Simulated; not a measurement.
# Sc3OsC4, PBE: a self-consistent calculation at fixed positions

Program: an electronic-structure code (development build), plane waves with its own PAW datasets. The cell is strained, with displaced atoms. It was generated, and needn't be a real material.

## Input

Lengths are in Å, energies in eV and positions fractional. Keys for the starting density, mixing and convergence are left out.

```yaml
crystal:
  lattice:
    - [0.00266, 4.566072, -0.000584]
    - [3.391695, 0.001975, 0.003675]
    - [1.690353, 2.28483, -6.308309]
  atoms:
    - { symbol: Sc, position: [0.50188, 0.000739, 0.999537] }
    - { symbol: Sc, position: [0.181129, 0.186998, 0.618426] }
    - { symbol: Sc, position: [0.804447, 0.807534, 0.382103] }
    - { symbol: Os, position: [0.996833, 0.507717, 0.011712] }
    - { symbol: C, position: [0.539382, 0.366571, 0.261354] }
    - { symbol: C, position: [0.210622, 0.38045, 0.256703] }
    - { symbol: C, position: [0.464575, 0.626159, 0.745261] }
    - { symbol: C, position: [0.778519, 0.624359, 0.754132] }
kpoints:
  mp_grid: { grid: [4, 6, 3], shift: [0.0, 0.5, 0.5] }
magnetization:
  spin_polarized: false
scf:
  occupations: { method: fermi_dirac }
  lower_state_search: "off"
hamiltonian:
  pseudopotentials: { kind: paw }
  xc: pbe
basis:
  ecutwfc: 420
```

## Result

- Free energy: -18799.0686 eV per cell, -2349.8836 eV per atom (its zero depends on the PAW datasets)
- Energy extrapolated to zero smearing: -18799.0293 eV per cell
- Valence electrons: 65
- k-points at the start of the run: 36
- Spin: not polarised

Electrons near each atom are the smooth valence density's integral over a sphere (radii in Å: Sc 1.40, Os 1.40, C 1.06). The spheres may overlap, only waves up to 11 Å⁻¹ are summed, and the values aren't ionic charges.

| Atom | Electrons |
|---|---|
| Sc 1 | 9.90 |
| Sc 2 | 9.73 |
| Sc 3 | 9.78 |
| Os 4 | 15.01 |
| C 5 | 4.01 |
| C 6 | 4.00 |
| C 7 | 4.04 |
| C 8 | 4.06 |

Long-wave Fourier components of the smooth valence density, as its integral over the cell times exp(-iG·r), in electrons:

| h k l | d, Å | Re | Im |
|---|---|---|---|
| 0 0 1 | 6.310 | 9.02 | -0.97 |
| 1 0 1 | 4.294 | 5.25 | -0.39 |
| 1 0 0 | 4.293 | 5.35 | 0.74 |
| 0 1 0 | 3.277 | -5.18 | 0.53 |
| 0 1 1 | 3.274 | -5.16 | 1.43 |
| 0 0 2 | 3.155 | 7.41 | -0.81 |
| 1 0 2 | 3.094 | -5.24 | -1.88 |
| 1 0 -1 | 3.093 | -5.15 | 0.75 |
| 1 1 1 | 2.724 | 2.27 | 1.55 |
| 1 -1 0 | 2.721 | 2.05 | -0.16 |
| 0 1 -1 | 2.643 | -6.28 | -0.24 |
| 0 1 2 | 2.638 | -5.95 | 1.08 |
| 1 1 0 | 2.502 | -20.3 | -0.21 |
| 1 -1 1 | 2.501 | -20.7 | 0.11 |

This state isn't known to be the ground state.
